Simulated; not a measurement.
# Bi4I4S4, r2SCAN: a self-consistent calculation at fixed positions

Program: an electronic-structure code (development build), plane waves with its own PAW datasets. The cell is strained, with displaced atoms. It was generated, and needn't be a real material.

## Input

Lengths are in Å, energies in eV and positions fractional. Keys for the starting density, mixing and convergence are left out.

```yaml
crystal:
  lattice:
    - [8.7759, 0.11144, -0.032803]
    - [0.133701, 10.334951, -0.24896]
    - [-0.016052, -0.101546, 4.242301]
  atoms:
    - { symbol: Bi, position: [0.149043, 0.125532, 0.20511] }
    - { symbol: Bi, position: [0.845195, 0.891978, 0.691387] }
    - { symbol: Bi, position: [0.580903, 0.367945, 0.244104] }
    - { symbol: Bi, position: [0.364705, 0.635087, 0.753005] }
    - { symbol: I, position: [0.507553, 0.8196, 0.209424] }
    - { symbol: I, position: [0.521986, 0.178966, 0.811709] }
    - { symbol: I, position: [0.962336, 0.686756, 0.173943] }
    - { symbol: I, position: [0.026634, 0.321713, 0.761413] }
    - { symbol: S, position: [0.812257, 0.029144, 0.247609] }
    - { symbol: S, position: [0.179254, 0.962289, 0.755015] }
    - { symbol: S, position: [0.295889, 0.458219, 0.227627] }
    - { symbol: S, position: [0.666728, 0.553761, 0.785546] }
kpoints:
  mp_grid: { grid: [2, 2, 4], shift: [0.0, 0.5, 0.0] }
magnetization:
  spin_polarized: false
scf:
  occupations: { method: fermi_dirac }
  lower_state_search: "off"
hamiltonian:
  pseudopotentials: { kind: paw }
  xc: r2scan
basis:
  ecutwfc: 500
```

## Result

- Free energy: -83382.2077 eV per cell, -6948.5173 eV per atom (its zero depends on the PAW datasets)
- Energy extrapolated to zero smearing: -83382.2053 eV per cell
- Valence electrons: 152
- k-points at the start of the run: 8
- Spin: not polarised

Electrons near each atom are the smooth valence density's integral over a sphere (radii in Å: Bi 1.40, I 1.40, S 1.32). The spheres may overlap, only waves up to 11 Å⁻¹ are summed, and the values aren't ionic charges.

| Atom | Electrons |
|---|---|
| Bi 1 | 12.60 |
| Bi 2 | 12.67 |
| Bi 3 | 12.69 |
| Bi 4 | 12.57 |
| I 5 | 15.10 |
| I 6 | 15.17 |
| I 7 | 15.10 |
| I 8 | 15.10 |
| S 9 | 5.35 |
| S 10 | 5.24 |
| S 11 | 5.19 |
| S 12 | 5.13 |

Long-wave Fourier components of the smooth valence density, as the integral over the cell of the density times exp(-iG·r), in electrons:

| h k l | d, Å | Re | Im |
|---|---|---|---|
| 0 1 0 | 10.324 | 2.79 | 0.22 |
| 1 0 0 | 8.774 | -5.36 | 0.35 |
| 1 1 0 | 6.771 | -0.32 | 5.37 |
| 1 -1 0 | 6.603 | 14.0 | 3.96 |
| 0 2 0 | 5.162 | -20.4 | 0.52 |
| 1 2 0 | 4.499 | -15.3 | -0.97 |
| 1 -2 0 | 4.400 | 20.7 | 0.48 |
| 2 0 0 | 4.387 | 35.6 | -3.52 |
| 0 0 1 | 4.239 | 16.2 | 0.46 |
| 2 1 0 | 4.075 | -41.6 | -6.59 |
| 2 -1 0 | 4.001 | 27.6 | 3.08 |
| 0 1 -1 | 3.989 | -13.0 | -0.50 |
| 0 1 1 | 3.857 | 9.84 | -1.55 |
| 1 0 -1 | 3.826 | -3.44 | -6.05 |

This state isn't known to be the ground state.
